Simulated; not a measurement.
# FeF5Rb2K, a composed functional: a self-consistent calculation at fixed positions

Program: an electronic-structure code (development build), plane waves with its own PAW datasets. The cell is a crystal's, with a point defect. It was generated, and needn't be a real material.

## Input

Lengths are in Å, energies in eV and positions fractional. Keys for the starting density, mixing and convergence are left out.

```yaml
crystal:
  lattice:
    - [0.055908, 4.224487, 4.324685]
    - [4.403552, -0.146173, 4.526766]
    - [4.456452, 4.479468, -0.199073]
  atoms:
    - { symbol: Fe, position: [0.967653, 0.997809, 0.983846], spin: 4.0 }
    - { symbol: F, position: [0.768949, 0.203435, 0.210451] }
    - { symbol: F, position: [0.191883, 0.836141, 0.211062] }
    - { symbol: F, position: [0.262002, 0.811357, 0.760626] }
    - { symbol: F, position: [0.816756, 0.226785, 0.754929] }
    - { symbol: F, position: [0.773142, 0.805905, 0.220388] }
    - { symbol: Rb, position: [0.275135, 0.236232, 0.259287] }
    - { symbol: Rb, position: [0.754288, 0.74835, 0.748475] }
    - { symbol: K, position: [0.468632, 0.502614, 0.479988] }
kpoints:
  mp_grid: { grid: [4, 4, 4], shift: [0.5, 0.5, 0.5] }
magnetization:
  spin_polarized: true
scf:
  occupations: { method: fermi_dirac }
hamiltonian:
  pseudopotentials: { kind: paw }
  xc: { exchange: r2scan, correlation: pbesol }
total_charge: 1
basis:
  ecutwfc: 500
```

## Result

- Free energy: -16676.2512 eV per cell, -1852.9168 eV per atom (its zero depends on the PAW datasets)
- Energy extrapolated to zero smearing: -16676.2512 eV per cell
- Valence electrons: 77
- k-points at the start of the run: 32
- Spin: collinear
- Total spin moment of the cell: about 5.0 μB

Electrons near each atom are the smooth valence density's integral over a sphere (radii in Å: Fe 1.40, F 0.96, Rb 1.40, K 1.40). The spheres may overlap, only waves up to 11 Å⁻¹ are summed, and the values aren't ionic charges. The spin moments are the program's own, from other spheres that don't overlap.

| Atom | Electrons | Spin moment, μB |
|---|---|---|
| Fe 1 | 16.50 | 3.79 |
| F 2 | 6.76 | 0.11 |
| F 3 | 6.74 | 0.09 |
| F 4 | 6.75 | 0.11 |
| F 5 | 6.80 | 0.14 |
| F 6 | 6.77 | 0.17 |
| Rb 7 | 7.44 | 0.00 |
| Rb 8 | 7.44 | 0.00 |
| K 9 | 7.85 | 0.00 |

Long-wave Fourier components of the smooth valence density, as its integral over the cell times exp(-iG·r), in electrons:

| h k l | d, Å | Re | Im |
|---|---|---|---|
| 0 0 1 | 5.329 | 11.2 | -5.86 |
| 0 1 0 | 5.244 | 18.1 | 5.59 |
| 1 1 1 | 5.026 | 17.4 | 7.71 |
| 1 0 0 | 4.940 | 11.7 | 7.78 |
| 1 1 0 | 4.511 | 26.4 | 2.95 |
| 1 0 1 | 4.411 | 14.7 | 6.65 |
| 0 1 1 | 4.401 | 14.8 | -0.78 |
| 0 1 -1 | 3.305 | 22.9 | 3.44 |
| 1 1 2 | 3.155 | 9.60 | 5.07 |
| 1 2 1 | 3.154 | 23.2 | 5.82 |
| 1 0 -1 | 3.147 | 20.0 | 3.44 |
| 1 -1 0 | 3.078 | 11.3 | 2.24 |
| 2 1 1 | 3.022 | 18.1 | 9.00 |
| 1 1 -1 | 2.783 | 1.81 | -3.16 |

This state isn't known to be the ground state.
